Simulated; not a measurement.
# Sr2CuO2Cl2, PBE: a self-consistent calculation at fixed positions

Program: an electronic-structure code (development build), plane waves with its own PAW datasets. The cell is strained, with displaced atoms. It was generated, and needn't be a real material.

## Input

Lengths are in Å, energies in eV and positions fractional. Keys for the starting density, mixing and convergence are left out.

```yaml
crystal:
  lattice:
    - [0.001406, 3.91599, 0.002048]
    - [3.92019, 0.001406, 0.001656]
    - [1.957544, 1.954675, -7.703929]
  atoms:
    - { symbol: Sr, position: [0.421994, 0.391399, 0.212528] }
    - { symbol: Sr, position: [0.66011, 0.635328, 0.792833] }
    - { symbol: Cu, position: [0.969781, 0.973125, 0.99108], spin: 1, spin_axis: [0.23915, 0.2388, -0.94116] }
    - { symbol: O, position: [0.53531, 0.99962, 0.984822] }
    - { symbol: O, position: [0.012835, 0.469259, 0.99239] }
    - { symbol: Cl, position: [0.174018, 0.215946, 0.623468] }
    - { symbol: Cl, position: [0.80944, 0.769987, 0.362246] }
kpoints:
  mp_grid: { grid: [5, 5, 3], shift: [0.0, 0.5, 0.5] }
magnetization:
  noncollinear: true
  spin_orbit: false
scf:
  occupations: { method: fermi_dirac }
hamiltonian:
  pseudopotentials: { kind: paw }
  xc: pbe
basis:
  ecutwfc: 420
```

## Result

- Free energy: -17015.9185 eV per cell, -2430.8455 eV per atom (its zero depends on the PAW datasets)
- Energy extrapolated to zero smearing: -17015.9048 eV per cell
- Valence electrons: 65
- k-points at the start of the run: 38
- Spin: spinor wavefunctions, with every site's spin moment under 0.01 μB

Electrons near each atom are the smooth valence density's integral over a sphere (radii in Å: Sr 1.40, Cu 1.40, O 0.95, Cl 1.28). The spheres may overlap, only waves up to 11 Å⁻¹ are summed, and the values aren't ionic charges.

| Atom | Electrons |
|---|---|
| Sr 1 | 8.11 |
| Sr 2 | 8.21 |
| Cu 3 | 19.45 |
| O 4 | 5.77 |
| O 5 | 5.69 |
| Cl 6 | 6.27 |
| Cl 7 | 6.28 |

Long-wave Fourier components of the smooth valence density, as the integral over the cell of the density times exp(-iG·r), in electrons:

| h k l | d, Å | Re | Im |
|---|---|---|---|
| 0 0 1 | 7.706 | 25.3 | 1.42 |
| 0 0 2 | 3.853 | 14.8 | 3.52 |
| 0 1 0 | 3.800 | 8.71 | 2.49 |
| 0 1 1 | 3.798 | 11.1 | 4.34 |
| 1 0 0 | 3.796 | 11.1 | 6.16 |
| 1 0 1 | 3.794 | 9.31 | 7.39 |
| 0 1 -1 | 3.118 | 13.1 | 0.26 |
| 1 0 -1 | 3.116 | 12.1 | 1.69 |
| 0 1 2 | 3.115 | 9.65 | 2.28 |
| 1 0 2 | 3.113 | 9.93 | 2.67 |
| 1 1 1 | 2.772 | 18.1 | 3.48 |
| 1 -1 0 | 2.769 | 20.0 | 1.01 |
| 1 1 0 | 2.609 | 0.39 | 4.60 |
| 1 1 2 | 2.607 | 4.34 | 3.69 |

This state isn't known to be the ground state.
